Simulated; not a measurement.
# Ti2CrS4, r2SCAN: a self-consistent calculation at fixed positions

Program: an electronic-structure code (development build), plane waves with its own PAW datasets. The cell is a known structure type with other elements put in, at an estimated volume. It was generated, and needn't be a real material.

## Input

Lengths are in Å, energies in eV and positions fractional. Keys for the starting density, mixing and convergence are left out.

```yaml
crystal:
  lattice:
    - [0.0, 5.28818126, 0.0]
    - [5.28818126, 0.0, 0.0]
    - [2.64409063, 2.64409063, -4.77700322]
  atoms:
    - { symbol: Ti, position: [0.5, 0.5, 0.0] }
    - { symbol: Ti, position: [0.75, 0.25, 0.5] }
    - { symbol: Cr, position: [0.0, 0.0, 0.0] }
    - { symbol: S, position: [0.4, 0.41, 0.72] }
    - { symbol: S, position: [0.59, 0.12, 0.28] }
    - { symbol: S, position: [0.88, 0.87, 0.72] }
    - { symbol: S, position: [0.13, 0.6, 0.28] }
kpoints:
  mp_grid: { grid: [4, 4, 4], shift: [0.0, 0.0, 0.5] }
magnetization:
  spin_polarized: false
scf:
  occupations: { method: fermi_dirac }
  lower_state_search: "off"
hamiltonian:
  pseudopotentials: { kind: paw }
  xc: r2scan
basis:
  ecutwfc: 500
```

## Result

- Free energy: -12019.4419 eV per cell, -1717.0631 eV per atom (its zero depends on the PAW datasets)
- Energy extrapolated to zero smearing: -12019.2882 eV per cell
- Valence electrons: 62
- k-points at the start of the run: 12
- Spin: not polarised

Electrons near each atom are the smooth valence density's integral over a sphere (radii in Å: Ti 1.40, Cr 1.40, S 1.32). The spheres may overlap, only waves up to 11 Å⁻¹ are summed, and the values aren't ionic charges.

| Atom | Electrons |
|---|---|
| Ti 1 | 11.50 |
| Ti 2 | 11.64 |
| Cr 3 | 13.20 |
| S 4 | 5.63 |
| S 5 | 5.63 |
| S 6 | 5.63 |
| S 7 | 5.63 |

Long-wave Fourier components of the smooth valence density, as its integral over the cell times exp(-iG·r), in electrons:

| h k l | d, Å | Re | Im |
|---|---|---|---|
| 0 0 1 | 4.777 | 8.38 | 0.00 |
| 0 1 0 | 4.627 | 1.11 | -8.99 |
| 0 1 1 | 4.627 | 1.11 | 8.99 |
| 1 0 0 | 4.627 | 1.11 | 8.99 |
| 1 0 1 | 4.627 | 1.11 | -8.99 |
| 1 1 1 | 3.739 | 10.6 | 0.00 |
| 1 -1 0 | 3.739 | 10.6 | 0.00 |
| 1 1 0 | 2.945 | 23.5 | 10.1 |
| 1 1 2 | 2.945 | 23.5 | -10.1 |
| 1 -1 1 | 2.945 | 23.5 | 10.1 |
| 1 -1 -1 | 2.945 | 23.5 | -10.1 |
| 0 1 2 | 2.728 | 2.79 | -6.87 |
| 0 1 -1 | 2.728 | 2.79 | 6.87 |
| 1 0 2 | 2.728 | 2.79 | 6.87 |

This state isn't known to be the ground state.
